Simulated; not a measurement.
# CdNa4P2, revPBE: a self-consistent calculation at fixed positions

Program: an electronic-structure code (development build), plane waves with its own PAW datasets. The cell is strained, with displaced atoms. It was generated, and needn't be a real material.

## Input

Lengths are in Å, energies in eV and positions fractional. Keys for the starting density, mixing and convergence are left out.

```yaml
crystal:
  lattice:
    - [2.801854, 5.064447, -0.074466]
    - [-2.867848, 5.102549, 0.028601]
    - [-3.009035, 1.67162, 8.882828]
  atoms:
    - { symbol: Cd, position: [0.982507, 0.038177, 0.990053] }
    - { symbol: Na, position: [0.379665, 0.235439, 0.160759] }
    - { symbol: Na, position: [0.6414, 0.771056, 0.832556] }
    - { symbol: P, position: [0.058524, 0.852997, 0.282256] }
    - { symbol: P, position: [0.917881, 0.19017, 0.723859] }
    - { symbol: Na, position: [0.215627, 0.593549, 0.624413] }
    - { symbol: Na, position: [0.809094, 0.391336, 0.390163] }
kpoints:
  mp_grid: { grid: [4, 4, 2], shift: [0.5, 0.5, 0.0] }
magnetization:
  spin_polarized: false
scf:
  occupations: { method: fermi_dirac }
  lower_state_search: "off"
hamiltonian:
  pseudopotentials: { kind: paw }
  xc: revpbe
total_charge: -2
basis:
  ecutwfc: 420
```

## Result

- Free energy: -15725.0736 eV per cell, -2246.4391 eV per atom (its zero depends on the PAW datasets)
- Energy extrapolated to zero smearing: -15725.0123 eV per cell
- Valence electrons: 68
- k-points at the start of the run: 16
- Spin: not polarised

Electrons near each atom are the smooth valence density's integral over a sphere (radii in Å: Cd 1.40, Na 1.40, P 1.39). The spheres may overlap, only waves up to 11 Å⁻¹ are summed, and the values aren't ionic charges.

| Atom | Electrons |
|---|---|
| Cd 1 | 18.85 |
| Na 2 | 8.21 |
| Na 3 | 8.21 |
| P 4 | 4.29 |
| P 5 | 4.41 |
| Na 6 | 8.20 |
| Na 7 | 8.21 |

Long-wave Fourier components of the smooth valence density, as its integral over the cell times exp(-iG·r), in electrons:

| h k l | d, Å | Re | Im |
|---|---|---|---|
| 0 0 1 | 8.834 | 13.4 | 1.96 |
| 1 1 0 | 5.001 | 15.7 | -1.65 |
| 0 1 1 | 4.917 | 13.0 | -3.88 |
| 1 0 0 | 4.807 | 17.2 | 2.68 |
| 1 1 1 | 4.731 | 7.65 | -0.44 |
| 1 0 -1 | 4.670 | 9.58 | 1.01 |
| 0 1 0 | 4.618 | 8.92 | -5.03 |
| 0 0 2 | 4.417 | 4.51 | 1.85 |
| 1 1 -1 | 4.052 | 3.25 | -1.29 |
| 0 1 2 | 4.034 | 4.90 | -1.62 |
| 1 0 1 | 3.883 | 3.92 | 2.35 |
| 1 0 -2 | 3.674 | 37.4 | -2.13 |
| 1 1 2 | 3.651 | 36.4 | -1.81 |
| 0 1 -1 | 3.580 | 36.2 | -3.09 |

This state isn't known to be the ground state.
